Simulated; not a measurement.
# Dy2P2O8, r2SCAN: a self-consistent calculation at fixed positions

Program: an electronic-structure code (development build), plane waves with its own PAW datasets. The cell is a slab in vacuum. It was generated, and needn't be a real material.

## Input

Lengths are in Å, energies in eV and positions fractional. Keys for the starting density, mixing and convergence are left out.

```yaml
crystal:
  lattice:
    - [5.809613, 0.0, 0.0]
    - [1.618442, 5.442185, 0.0]
    - [0.0, 0.0, 12.766895]
  atoms:
    - { symbol: Dy, position: [0.480101, 0.498421, 0.225667] }
    - { symbol: Dy, position: [0.095625, 0.085936, 0.139586] }
    - { symbol: P, position: [0.87519, 0.900037, 0.314711] }
    - { symbol: P, position: [0.702492, 0.69933, 0.048136] }
    - { symbol: O, position: [0.716409, 0.729256, 0.319227] }
    - { symbol: O, position: [0.465989, 0.804421, 0.10706] }
    - { symbol: O, position: [0.32826, 0.345228, 0.075797] }
    - { symbol: O, position: [0.819138, 0.462559, 0.10545] }
    - { symbol: O, position: [0.870702, 0.85503, 0.055294] }
    - { symbol: O, position: [0.76529, 0.12459, 0.257713] }
    - { symbol: O, position: [0.235216, 0.255165, 0.28849] }
    - { symbol: O, position: [0.124355, 0.77358, 0.260521] }
kpoints:
  mp_grid: { grid: [3, 4, 1], shift: [0.5, 0.5, 0.0] }
magnetization:
  spin_polarized: false
scf:
  occupations: { method: fermi_dirac }
  lower_state_search: standard
hamiltonian:
  pseudopotentials: { kind: paw }
  xc: r2scan
basis:
  ecutwfc: 500
```

## Result

- Free energy: -27297.7482 eV per cell, -2274.8124 eV per atom (its zero depends on the PAW datasets)
- Energy extrapolated to zero smearing: -27297.4868 eV per cell
- Valence electrons: 98
- k-points at the start of the run: 6
- Spin: not polarised

Electrons near each atom are the smooth valence density's integral over a sphere (radii in Å: Dy 1.40, P 1.39, O 0.95). The spheres may overlap, only waves up to 11 Å⁻¹ are summed, and the values aren't ionic charges.

| Atom | Electrons |
|---|---|
| Dy 1 | 17.75 |
| Dy 2 | 17.74 |
| P 3 | 8.60 |
| P 4 | 8.62 |
| O 5 | 5.85 |
| O 6 | 5.94 |
| O 7 | 5.43 |
| O 8 | 5.94 |
| O 9 | 5.90 |
| O 10 | 6.01 |
| O 11 | 5.44 |
| O 12 | 5.88 |

Long-wave Fourier components of the smooth valence density, as its integral over the cell times exp(-iG·r), in electrons:

| h k l | d, Å | Re | Im |
|---|---|---|---|
| 0 0 1 | 12.767 | 33.4 | -74.5 |
| 0 0 2 | 6.383 | -29.0 | -32.9 |
| 1 0 0 | 5.569 | 0.50 | -1.62 |
| 0 1 0 | 5.442 | -0.24 | 1.47 |
| 1 0 1 | 5.104 | -0.44 | -0.91 |
| 1 0 -1 | 5.104 | 6.86 | -4.50 |
| 0 1 1 | 5.006 | 0.97 | 0.50 |
| 0 1 -1 | 5.006 | 3.26 | -3.21 |
| 1 1 0 | 4.603 | 12.8 | -6.83 |
| 1 1 1 | 4.330 | -1.82 | -25.0 |
| 1 1 -1 | 4.330 | 7.46 | 6.09 |
| 0 0 3 | 4.256 | -6.47 | 1.37 |
| 1 0 2 | 4.196 | -1.33 | 1.76 |
| 1 0 -2 | 4.196 | 15.0 | 8.55 |

This state isn't known to be the ground state.
